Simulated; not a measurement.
# HfGe2Rb, a composed functional: a self-consistent calculation at fixed positions

Program: an electronic-structure code (development build), plane waves with its own PAW datasets. The cell is a known structure type with other elements put in, at an estimated volume. It was generated, and needn't be a real material.

## Input

Lengths are in Å, energies in eV and positions fractional. Keys for the starting density, mixing and convergence are left out.

```yaml
crystal:
  lattice:
    - [3.703821, 0.0, 0.0]
    - [-1.851911, 3.207605, 0.0]
    - [-1.851911, 1.069202, 6.813309]
  atoms:
    - { symbol: Hf, position: [0.5, 0.5, 0.5] }
    - { symbol: Ge, position: [0.22, 0.78, 0.66] }
    - { symbol: Ge, position: [0.78, 0.22, 0.34] }
    - { symbol: Rb, position: [0.0, 0.0, 0.0] }
kpoints:
  mp_grid: { grid: [6, 6, 3], shift: [0.0, 0.0, 0.0] }
magnetization:
  spin_polarized: false
scf:
  occupations: { method: gaussian, width: 0.074 }
  lower_state_search: "off"
hamiltonian:
  pseudopotentials: { kind: paw }
  xc:
    exchange: { pbe: { weight: 1.0, kappa: 1.027, mu: 0.1033 } }
    correlation: pbesol
basis:
  ecutwfc: 420
```

## Result

- Free energy: -27259.0985 eV per cell, -6814.7746 eV per atom (its zero depends on the PAW datasets)
- Energy extrapolated to zero smearing: -27259.0937 eV per cell
- Valence electrons: 63
- k-points at the start of the run: 34
- Spin: not polarised

Electrons near each atom are the smooth valence density's integral over a sphere (radii in Å: Hf 1.40, Ge 1.40, Rb 1.40). The spheres may overlap, only waves up to 11 Å⁻¹ are summed, and the values aren't ionic charges.

| Atom | Electrons |
|---|---|
| Hf 1 | 24.82 |
| Ge 2 | 13.53 |
| Ge 3 | 13.53 |
| Rb 4 | 7.58 |

Long-wave Fourier components of the smooth valence density, as its integral over the cell times exp(-iG·r), in electrons:

| h k l | d, Å | Re | Im |
|---|---|---|---|
| 0 0 1 | 6.813 | -30.1 | 0.00 |
| 0 0 2 | 3.407 | 14.6 | 0.00 |
| 1 0 0 | 3.169 | -9.88 | 0.00 |
| 1 -1 -1 | 3.169 | -9.88 | 0.00 |
| 0 1 0 | 3.169 | -9.88 | 0.00 |
| 0 1 1 | 3.060 | 3.77 | 0.00 |
| 1 0 -1 | 3.060 | 3.77 | 0.00 |
| 1 -1 0 | 3.060 | 3.77 | 0.00 |
| 0 1 -1 | 2.717 | 33.2 | 0.00 |
| 1 0 1 | 2.717 | 33.2 | 0.00 |
| 1 -1 -2 | 2.717 | 33.2 | 0.00 |
| 1 0 -2 | 2.523 | 1.97 | 0.00 |
| 1 -1 1 | 2.523 | 1.97 | 0.00 |
| 0 1 2 | 2.523 | 1.97 | 0.00 |

This state isn't known to be the ground state.
